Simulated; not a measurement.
# CsF6Cu, PBE with spin-orbit coupling: a self-consistent calculation at fixed positions

Program: an electronic-structure code (development build), plane waves with its own PAW datasets. The cell is a known structure type with other elements put in, at an estimated volume. It was generated, and needn't be a real material.

## Input

Lengths are in Å, energies in eV and positions fractional. Keys for the starting density, mixing and convergence are left out.

```yaml
crystal:
  lattice:
    - [3.937985, 2.273598, 2.724118]
    - [-3.937985, 2.273598, 2.724118]
    - [0.0, -4.547196, 2.724118]
  atoms:
    - { symbol: Cs, position: [0.0, 0.0, 0.0] }
    - { symbol: F, position: [0.208, 0.5809, 0.3068] }
    - { symbol: F, position: [0.3068, 0.208, 0.5809] }
    - { symbol: F, position: [0.5809, 0.3068, 0.208] }
    - { symbol: F, position: [0.792, 0.4191, 0.6932] }
    - { symbol: F, position: [0.6932, 0.792, 0.4191] }
    - { symbol: F, position: [0.4191, 0.6932, 0.792] }
    - { symbol: Cu, position: [0.5, 0.5, 0.5], spin: 1, spin_axis: [0.0, -0.85784, 0.51391] }
kpoints:
  mp_grid: { grid: [4, 4, 4], shift: [0.5, 0.5, 0.5] }
magnetization:
  noncollinear: true
  spin_orbit: true
scf:
  occupations: { method: cold, width: 0.1008 }
hamiltonian:
  pseudopotentials: { kind: paw_fr }
  xc: pbe
basis:
  ecutwfc: 420
```

## Result

- Free energy: -17145.5034 eV per cell, -2143.1879 eV per atom (its zero depends on the PAW datasets)
- Energy extrapolated to zero smearing: -17145.5034 eV per cell
- Valence electrons: 70
- k-points at the start of the run: 32
- Spin: spinor wavefunctions, with every site's spin moment under 0.01 μB

Electrons near each atom are the smooth valence density's integral over a sphere (radii in Å: Cs 1.40, F 0.96, Cu 1.40). The spheres may overlap, only waves up to 11 Å⁻¹ are summed, and the values aren't ionic charges.

| Atom | Electrons |
|---|---|
| Cs 1 | 6.69 |
| F 2 | 6.55 |
| F 3 | 6.55 |
| F 4 | 6.55 |
| F 5 | 6.55 |
| F 6 | 6.55 |
| F 7 | 6.55 |
| Cu 8 | 19.59 |

Long-wave Fourier components of the smooth valence density, as its integral over the cell times exp(-iG·r), in electrons:

| h k l | d, Å | Re | Im |
|---|---|---|---|
| 0 0 1 | 5.237 | -23.3 | 0.00 |
| 0 1 0 | 5.237 | -23.3 | 0.00 |
| 1 0 0 | 5.237 | -23.3 | 0.00 |
| 0 1 -1 | 3.938 | 19.7 | 0.00 |
| 1 0 -1 | 3.938 | 19.7 | 0.00 |
| 1 -1 0 | 3.938 | 19.7 | 0.00 |
| 1 1 0 | 3.505 | 19.0 | 0.00 |
| 0 1 1 | 3.505 | 19.0 | 0.00 |
| 1 0 1 | 3.505 | 19.0 | 0.00 |
| 1 1 -1 | 3.147 | -16.6 | 0.00 |
| 1 -1 1 | 3.147 | -16.6 | 0.00 |
| 1 -1 -1 | 3.147 | -16.6 | 0.00 |
| 1 1 1 | 2.724 | 14.1 | 0.00 |
| 0 0 2 | 2.618 | 4.48 | 0.00 |

This state isn't known to be the ground state.
